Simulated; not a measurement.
# SbO2La2, r2SCAN: a self-consistent calculation at fixed positions

Program: an electronic-structure code (development build), plane waves with its own PAW datasets. The cell is a known structure type with other elements put in, then strained and with its atoms displaced. It was generated, and needn't be a real material.

## Input

Lengths are in Å, energies in eV and positions fractional. Keys for the starting density, mixing and convergence are left out.

```yaml
crystal:
  lattice:
    - [0.011847, 4.099596, 0.028203]
    - [4.063226, 0.011847, -0.002573]
    - [2.041929, 2.007579, -6.949988]
  atoms:
    - { symbol: Sb, position: [0.040263, 0.967683, 0.026316] }
    - { symbol: O, position: [0.256556, 0.761953, 0.483899] }
    - { symbol: O, position: [0.769116, 0.231728, 0.501026] }
    - { symbol: La, position: [0.41173, 0.360059, 0.287344] }
    - { symbol: La, position: [0.645239, 0.632499, 0.700111] }
kpoints:
  mp_grid: { grid: [5, 5, 3], shift: [0.0, 0.5, 0.5] }
magnetization:
  spin_polarized: false
scf:
  occupations: { method: cold, width: 0.0809 }
  lower_state_search: "off"
hamiltonian:
  pseudopotentials: { kind: paw }
  xc: r2scan
basis:
  ecutwfc: 500
```

## Result

- Free energy: -20173.9522 eV per cell, -4034.7904 eV per atom (its zero depends on the PAW datasets)
- Energy extrapolated to zero smearing: -20173.9506 eV per cell
- Valence electrons: 49
- k-points at the start of the run: 38
- Spin: not polarised

Electrons near each atom are the smooth valence density's integral over a sphere (radii in Å: Sb 1.40, O 0.95, La 1.40). The spheres may overlap, only waves up to 11 Å⁻¹ are summed, and the values aren't ionic charges.

| Atom | Electrons |
|---|---|
| Sb 1 | 13.14 |
| O 2 | 5.65 |
| O 3 | 5.65 |
| La 4 | 8.17 |
| La 5 | 8.11 |

Long-wave Fourier components of the smooth valence density, as its integral over the cell times exp(-iG·r), in electrons:

| h k l | d, Å | Re | Im |
|---|---|---|---|
| 0 0 1 | 6.962 | -3.19 | -2.97 |
| 1 0 0 | 3.947 | 2.43 | -1.25 |
| 1 0 1 | 3.918 | 3.87 | -3.63 |
| 0 1 1 | 3.902 | 4.15 | 0.02 |
| 0 1 0 | 3.899 | 4.12 | 2.02 |
| 0 0 2 | 3.481 | 10.8 | -2.95 |
| 1 0 -1 | 3.094 | 16.1 | -2.38 |
| 0 1 2 | 3.059 | 16.7 | -0.34 |
| 0 1 -1 | 3.055 | 14.5 | 3.15 |
| 1 0 2 | 3.052 | 16.9 | -5.73 |
| 1 1 1 | 2.894 | 6.72 | -2.56 |
| 1 -1 0 | 2.877 | 6.15 | -4.39 |
| 1 1 0 | 2.681 | 16.3 | -0.88 |
| 1 -1 -1 | 2.669 | 15.0 | -3.27 |

This state isn't known to be the ground state.
